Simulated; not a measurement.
# Cd2Mg6, PBE: a self-consistent calculation at fixed positions

Program: an electronic-structure code (development build), plane waves with its own PAW datasets. The cell is strained, with displaced atoms. It was generated, and needn't be a real material.

## Input

Lengths are in Å, energies in eV and positions fractional. Keys for the starting density, mixing and convergence are left out.

```yaml
crystal:
  lattice:
    - [6.243481, 0.011816, -0.029956]
    - [-3.111507, 5.379617, 0.048756]
    - [-0.024077, 0.031348, 5.055298]
  atoms:
    - { symbol: Cd, position: [0.300327, 0.62788, 0.208273] }
    - { symbol: Cd, position: [0.629192, 0.305795, 0.740906] }
    - { symbol: Mg, position: [0.842647, 0.670574, 0.255741] }
    - { symbol: Mg, position: [0.208992, 0.859193, 0.705117] }
    - { symbol: Mg, position: [0.340418, 0.159753, 0.255046] }
    - { symbol: Mg, position: [0.129631, 0.319768, 0.778559] }
    - { symbol: Mg, position: [0.811329, 0.144381, 0.25831] }
    - { symbol: Mg, position: [0.664287, 0.847208, 0.771311] }
kpoints:
  mp_grid: { grid: [4, 4, 4], shift: [0.5, 0.0, 0.5] }
magnetization:
  spin_polarized: false
scf:
  occupations: { method: fermi_dirac }
  lower_state_search: "off"
hamiltonian:
  pseudopotentials: { kind: paw }
  xc: pbe
basis:
  ecutwfc: 420
```

## Result

- Free energy: -28051.7227 eV per cell, -3506.4653 eV per atom (its zero depends on the PAW datasets)
- Energy extrapolated to zero smearing: -28051.6665 eV per cell
- Valence electrons: 100
- k-points at the start of the run: 32
- Spin: not polarised

Electrons near each atom are the smooth valence density's integral over a sphere (radii in Å: Cd 1.40, Mg 1.40). The spheres may overlap, only waves up to 11 Å⁻¹ are summed, and the values aren't ionic charges.

| Atom | Electrons |
|---|---|
| Cd 1 | 18.82 |
| Cd 2 | 18.84 |
| Mg 3 | 8.89 |
| Mg 4 | 8.97 |
| Mg 5 | 8.95 |
| Mg 6 | 8.93 |
| Mg 7 | 8.93 |
| Mg 8 | 8.93 |

Long-wave Fourier components of the smooth valence density, as its integral over the cell times exp(-iG·r), in electrons:

| h k l | d, Å | Re | Im |
|---|---|---|---|
| 1 0 0 | 5.410 | -10.3 | -3.21 |
| 1 -1 0 | 5.392 | -10.8 | 0.76 |
| 0 1 0 | 5.385 | -5.40 | -4.40 |
| 0 0 1 | 5.055 | 2.73 | 0.03 |
| 1 -1 -1 | 3.715 | -10.7 | 9.79 |
| 0 1 1 | 3.709 | 9.87 | 7.54 |
| 1 0 -1 | 3.697 | 10.8 | 2.91 |
| 1 0 1 | 3.690 | -12.7 | -8.51 |
| 0 1 -1 | 3.663 | -17.9 | -3.79 |
| 1 -1 1 | 3.661 | 12.1 | 7.00 |
| 2 -1 0 | 3.122 | 12.5 | 10.2 |
| 1 1 0 | 3.118 | 10.2 | 9.37 |
| 1 -2 0 | 3.107 | 12.5 | -4.72 |
| 2 0 0 | 2.705 | -30.4 | -4.03 |

This state isn't known to be the ground state.
